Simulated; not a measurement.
# Sc, r2SCAN: a self-consistent calculation at fixed positions

Program: an electronic-structure code (development build), plane waves with its own PAW datasets. The cell is a known structure type with other elements put in, then strained and with its atoms displaced. It was generated, and needn't be a real material.

## Input

Lengths are in Å, energies in eV and positions fractional. Keys for the starting density, mixing and convergence are left out.

```yaml
crystal:
  lattice:
    - [-1.714366, 1.705839, 1.726927]
    - [1.711667, -1.706355, 1.724744]
    - [1.716987, 1.708975, -1.727443]
  atoms:
    - { symbol: Sc, position: [0.000308, 0.006112, 0.990623] }
kpoints:
  mp_grid: { grid: [7, 7, 7], shift: [0.0, 0.0, 0.0] }
magnetization:
  spin_polarized: false
scf:
  occupations: { method: fermi_dirac }
  lower_state_search: "off"
hamiltonian:
  pseudopotentials: { kind: paw }
  xc: r2scan
basis:
  ecutwfc: 500
```

## Result

- Free energy: -2140.3120 eV per cell, -2140.3120 eV per atom (its zero depends on the PAW datasets)
- Energy extrapolated to zero smearing: -2140.2823 eV per cell
- Valence electrons: 11
- k-points at the start of the run: 172
- Spin: not polarised

Electrons near each atom are the smooth valence density's integral over a sphere (radii in Å: Sc 1.40). The spheres may overlap, only waves up to 11 Å⁻¹ are summed, and the values aren't ionic charges.

| Atom | Electrons |
|---|---|
| Sc 1 | 9.69 |

Long-wave Fourier components of the smooth valence density, as its integral over the cell times exp(-iG·r), in electrons:

| h k l | d, Å | Re | Im |
|---|---|---|---|
| 1 0 -1 | 2.434 | 5.13 | -0.31 |
| 0 1 0 | 2.431 | 5.12 | -0.20 |
| 0 1 -1 | 2.428 | 5.10 | -0.50 |
| 1 0 0 | 2.427 | 5.12 | -0.01 |
| 0 0 1 | 2.421 | 5.10 | 0.30 |
| 1 -1 0 | 2.418 | 5.10 | 0.19 |
| 1 1 -1 | 1.726 | 3.33 | -0.33 |
| 1 -1 -1 | 1.714 | 3.31 | -0.07 |
| 1 -1 1 | 1.707 | 3.27 | 0.31 |
| 1 1 -2 | 1.406 | 1.99 | -0.32 |
| 2 0 -1 | 1.405 | 2.00 | -0.13 |
| 1 1 0 | 1.405 | 2.00 | -0.08 |
| 0 2 -1 | 1.404 | 1.98 | -0.27 |
| 1 0 -2 | 1.402 | 1.98 | -0.24 |

This state isn't known to be the ground state.
